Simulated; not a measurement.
# Pt3Ce3Mg3, r2SCAN: a self-consistent calculation at fixed positions

Program: an electronic-structure code (development build), plane waves with its own PAW datasets. The cell is strained, with displaced atoms. It was generated, and needn't be a real material.

## Input

Lengths are in Å, energies in eV and positions fractional. Keys for the starting density, mixing and convergence are left out.

```yaml
crystal:
  lattice:
    - [7.601089, -0.137819, -0.084879]
    - [-3.919899, 6.620043, 0.094801]
    - [-0.046521, 0.033138, 4.169909]
  atoms:
    - { symbol: Pt, position: [0.998715, 0.996611, 0.990419] }
    - { symbol: Ce, position: [0.405452, 0.988966, 0.000659] }
    - { symbol: Ce, position: [0.589058, 0.584995, 0.989802] }
    - { symbol: Ce, position: [0.005961, 0.418019, 0.997538] }
    - { symbol: Mg, position: [0.757176, 0.006206, 0.508233] }
    - { symbol: Mg, position: [0.237526, 0.240375, 0.499464] }
    - { symbol: Mg, position: [0.999828, 0.761906, 0.497845] }
    - { symbol: Pt, position: [0.65668, 0.330114, 0.508671] }
    - { symbol: Pt, position: [0.34303, 0.674888, 0.494288] }
kpoints:
  mp_grid: { grid: [3, 3, 4], shift: [0.5, 0.0, 0.5] }
magnetization:
  spin_polarized: false
scf:
  occupations: { method: fermi_dirac, width: 0.0119 }
  lower_state_search: standard
hamiltonian:
  pseudopotentials: { kind: paw }
  xc: r2scan
basis:
  ecutwfc: 500
```

## Result

- Free energy: -63166.1721 eV per cell, -7018.4636 eV per atom (its zero depends on the PAW datasets)
- Energy extrapolated to zero smearing: -63166.1679 eV per cell
- Valence electrons: 120
- k-points at the start of the run: 18
- Spin: not polarised

Electrons near each atom are the smooth valence density's integral over a sphere (radii in Å: Pt 1.40, Ce 1.40, Mg 1.40). The spheres may overlap, only waves up to 11 Å⁻¹ are summed, and the values aren't ionic charges.

| Atom | Electrons |
|---|---|
| Pt 1 | 17.05 |
| Ce 2 | 9.28 |
| Ce 3 | 9.27 |
| Ce 4 | 9.26 |
| Mg 5 | 9.04 |
| Mg 6 | 9.05 |
| Mg 7 | 9.04 |
| Pt 8 | 17.00 |
| Pt 9 | 17.03 |

Long-wave Fourier components of the smooth valence density, as its integral over the cell times exp(-iG·r), in electrons:

| h k l | d, Å | Re | Im |
|---|---|---|---|
| 1 -1 0 | 6.676 | 3.73 | -0.30 |
| 0 1 0 | 6.547 | 4.36 | 1.04 |
| 1 0 0 | 6.470 | 2.09 | -0.49 |
| 0 0 1 | 4.169 | -17.2 | 1.92 |
| 1 -2 0 | 3.845 | 23.6 | 3.45 |
| 2 -1 0 | 3.798 | 25.0 | -2.16 |
| 1 1 0 | 3.727 | 24.7 | 2.33 |
| 1 -1 -1 | 3.580 | 11.7 | -1.09 |
| 0 1 1 | 3.541 | 12.3 | 1.48 |
| 1 0 -1 | 3.522 | 15.4 | -0.62 |
| 1 -1 1 | 3.494 | 12.4 | 0.80 |
| 0 1 -1 | 3.492 | 10.4 | 0.28 |
| 1 0 1 | 3.487 | 12.2 | 0.07 |
| 2 -2 0 | 3.338 | 2.01 | -1.95 |

This state isn't known to be the ground state.
